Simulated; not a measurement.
# ClH4, r2SCAN: a self-consistent calculation at fixed positions

Program: an electronic-structure code (development build), plane waves with its own PAW datasets. The system is an isolated atom, molecule or cluster in a periodic box.

## Input

Lengths are in Å, energies in eV and positions fractional. Keys for the starting density, mixing and convergence are left out.

```yaml
crystal:
  lattice:
    - [9.623087, 0.0, 0.0]
    - [0.0, 9.623087, 0.0]
    - [0.0, 0.0, 9.623087]
  atoms:
    - { symbol: Cl, position: [0.5, 0.5, 0.5], spin: 1.0 }
    - { symbol: H, position: [0.573494387, 0.573494387, 0.573494387] }
    - { symbol: H, position: [0.573494387, 0.426505613, 0.426505613] }
    - { symbol: H, position: [0.426505613, 0.573494387, 0.426505613] }
    - { symbol: H, position: [0.426505613, 0.426505613, 0.573494387] }
kpoints:
  mp_grid: { grid: [1, 1, 1], shift: [0.0, 0.0, 0.0] }
magnetization:
  spin_polarized: true
scf:
  occupations: { method: fermi_dirac }
hamiltonian:
  pseudopotentials: { kind: paw }
  xc: r2scan
basis:
  ecutwfc: 500
```

## Result

- Free energy: -1132.5704 eV per cell, -226.5141 eV per atom (its zero depends on the PAW datasets)
- Energy extrapolated to zero smearing: -1132.4582 eV per cell
- Valence electrons: 11
- k-points at the start of the run: 1
- Spin: collinear
- Total spin moment of the cell: about 3.0 μB

Electrons near each atom are the smooth valence density's integral over a sphere (radii in Å: Cl 1.28, H 0.66). The spheres may overlap, only waves up to 11 Å⁻¹ are summed, and the values aren't ionic charges. The spin moments are the program's own, from other spheres that don't overlap.

| Atom | Electrons | Spin moment, μB |
|---|---|---|
| Cl 1 | 7.46 | 0.17 |
| H 2 | 0.89 | 0.12 |
| H 3 | 0.89 | 0.12 |
| H 4 | 0.89 | 0.12 |
| H 5 | 0.89 | 0.12 |

Long-wave Fourier components of the smooth valence density, as its integral over the cell times exp(-iG·r), in electrons:

| h k l | d, Å | Re | Im |
|---|---|---|---|
| 0 0 1 | 9.623 | -9.77 | 0.00 |
| 0 1 0 | 9.623 | -9.77 | 0.00 |
| 1 0 0 | 9.623 | -9.77 | 0.00 |
| 0 1 1 | 6.805 | 8.77 | 0.00 |
| 0 1 -1 | 6.805 | 8.77 | 0.00 |
| 1 0 1 | 6.805 | 8.77 | 0.00 |
| 1 0 -1 | 6.805 | 8.77 | 0.00 |
| 1 1 0 | 6.805 | 8.77 | 0.00 |
| 1 -1 0 | 6.805 | 8.77 | 0.00 |
| 1 1 1 | 5.556 | -7.92 | -0.35 |
| 1 1 -1 | 5.556 | -7.92 | 0.35 |
| 1 -1 1 | 5.556 | -7.92 | 0.35 |
| 1 -1 -1 | 5.556 | -7.92 | -0.35 |
| 0 0 2 | 4.811 | 7.01 | 0.00 |

This state isn't known to be the ground state.
